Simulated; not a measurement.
# Cu2S2, r2SCAN: a self-consistent calculation at fixed positions

Program: an electronic-structure code (development build), plane waves with its own PAW datasets. The cell is a known structure type with other elements put in, at an estimated volume. It was generated, and needn't be a real material.

## Input

Lengths are in Å, energies in eV and positions fractional. Keys for the starting density, mixing and convergence are left out.

```yaml
crystal:
  lattice:
    - [5.07246448, 2.53623224, 2.53623224]
    - [2.53623224, 5.07246448, 2.53623224]
    - [2.53623224, 2.53623224, 5.07246448]
  atoms:
    - { symbol: Cu, position: [0.0, 0.0, 0.0], spin: 1.0 }
    - { symbol: Cu, position: [0.5, 0.5, 0.5], spin: -1.0 }
    - { symbol: S, position: [0.25, 0.25, 0.25] }
    - { symbol: S, position: [0.75, 0.75, 0.75] }
kpoints:
  mp_grid: { grid: [6, 6, 6], shift: [0.0, 0.0, 0.0] }
magnetization:
  spin_polarized: true
scf:
  occupations: { method: gaussian, width: 0.0702 }
  lower_state_search: "off"
hamiltonian:
  pseudopotentials: { kind: paw }
  xc: r2scan
basis:
  ecutwfc: 500
```

## Result

- Free energy: -15074.4748 eV per cell, -3768.6187 eV per atom (its zero depends on the PAW datasets)
- Energy extrapolated to zero smearing: -15074.4702 eV per cell
- Valence electrons: 50
- k-points at the start of the run: 32
- Spin: collinear, with every site's spin moment under 0.01 μB

Electrons near each atom are the smooth valence density's integral over a sphere (radii in Å: Cu 1.40, S 1.32). The spheres may overlap, only waves up to 11 Å⁻¹ are summed, and the values aren't ionic charges.

| Atom | Electrons |
|---|---|
| Cu 1 | 18.29 |
| Cu 2 | 18.29 |
| S 3 | 5.29 |
| S 4 | 5.29 |

Long-wave Fourier components of the smooth valence density, as its integral over the cell times exp(-iG·r), in electrons:

| h k l | d, Å | Re | Im |
|---|---|---|---|
| 2 2 2 | 2.929 | 23.8 | 0.00 |
| 0 1 1 | 2.929 | 23.8 | 0.00 |
| 1 0 1 | 2.929 | 23.8 | 0.00 |
| 1 1 0 | 2.929 | 23.8 | 0.00 |
| 1 2 1 | 2.536 | 30.3 | 0.00 |
| 2 1 1 | 2.536 | 30.3 | 0.00 |
| 1 1 2 | 2.536 | 30.3 | 0.00 |
| 3 2 3 | 1.793 | 21.6 | 0.00 |
| 3 3 2 | 1.793 | 21.6 | 0.00 |
| 0 1 -1 | 1.793 | 21.6 | 0.00 |
| 1 0 -1 | 1.793 | 21.6 | 0.00 |
| 1 -1 0 | 1.793 | 21.6 | 0.00 |
| 2 3 3 | 1.793 | 21.6 | 0.00 |
| 4 3 3 | 1.529 | 17.7 | 0.00 |

This state isn't known to be the ground state.
